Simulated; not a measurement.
# O5NdBaCo2, PBE: a self-consistent calculation at fixed positions

Program: an electronic-structure code (development build), plane waves with its own PAW datasets. The cell is strained, with displaced atoms. It was generated, and needn't be a real material.

## Input

Lengths are in Å, energies in eV and positions fractional. Keys for the starting density, mixing and convergence are left out.

```yaml
crystal:
  lattice:
    - [4.039361, -0.028641, 0.034651]
    - [-0.028421, 4.026429, 0.052405]
    - [0.065899, 0.100436, 7.458488]
  atoms:
    - { symbol: O, position: [0.071612, 0.05127, 0.490472] }
    - { symbol: O, position: [0.50705, 0.994886, 0.193146] }
    - { symbol: O, position: [0.557696, 0.033947, 0.815325] }
    - { symbol: O, position: [0.955681, 0.519483, 0.18791] }
    - { symbol: O, position: [0.974231, 0.521809, 0.812448] }
    - { symbol: Nd, position: [0.53591, 0.53805, 0.010995] }
    - { symbol: Ba, position: [0.43087, 0.508351, 0.507126] }
    - { symbol: Co, position: [0.971248, 0.081049, 0.278473] }
    - { symbol: Co, position: [0.035881, 0.986698, 0.764261] }
kpoints:
  mp_grid: { grid: [5, 5, 3], shift: [0.0, 0.5, 0.5] }
magnetization:
  spin_polarized: false
scf:
  occupations: { method: fermi_dirac }
  lower_state_search: "off"
hamiltonian:
  pseudopotentials: { kind: paw }
  xc: pbe
basis:
  ecutwfc: 420
```

## Result

- Free energy: -26371.7474 eV per cell, -2930.1942 eV per atom (its zero depends on the PAW datasets)
- Energy extrapolated to zero smearing: -26371.4141 eV per cell
- Valence electrons: 88
- k-points at the start of the run: 38
- Spin: not polarised

Electrons near each atom are the smooth valence density's integral over a sphere (radii in Å: O 0.95, Nd 1.40, Ba 1.40, Co 1.39). The spheres may overlap, only waves up to 11 Å⁻¹ are summed, and the values aren't ionic charges.

| Atom | Electrons |
|---|---|
| O 1 | 5.82 |
| O 2 | 5.59 |
| O 3 | 5.60 |
| O 4 | 5.65 |
| O 5 | 5.63 |
| Nd 6 | 11.62 |
| Ba 7 | 7.48 |
| Co 8 | 17.63 |
| Co 9 | 16.81 |

Long-wave Fourier components of the smooth valence density, as the integral over the cell of the density times exp(-iG·r), in electrons:

| h k l | d, Å | Re | Im |
|---|---|---|---|
| 0 0 1 | 7.456 | 5.46 | -0.72 |
| 1 0 0 | 4.039 | 18.9 | 1.19 |
| 0 1 0 | 4.025 | 17.4 | -4.54 |
| 0 0 2 | 3.728 | -22.8 | 6.68 |
| 0 1 1 | 3.582 | -15.4 | 6.30 |
| 1 0 1 | 3.578 | -4.51 | 7.39 |
| 1 0 -1 | 3.525 | -13.6 | 6.01 |
| 0 1 -1 | 3.503 | -2.25 | 2.89 |
| 1 -1 0 | 2.872 | 17.5 | 3.03 |
| 1 1 0 | 2.830 | 18.3 | -8.65 |
| 0 1 2 | 2.772 | -23.2 | 12.0 |
| 1 0 2 | 2.764 | -27.6 | 4.01 |
| 1 0 -2 | 2.715 | -25.9 | -11.1 |
| 0 1 -2 | 2.699 | -28.5 | -3.13 |

This state isn't known to be the ground state. Spin polarisation was switched off, and a magnetic state may lie much lower.
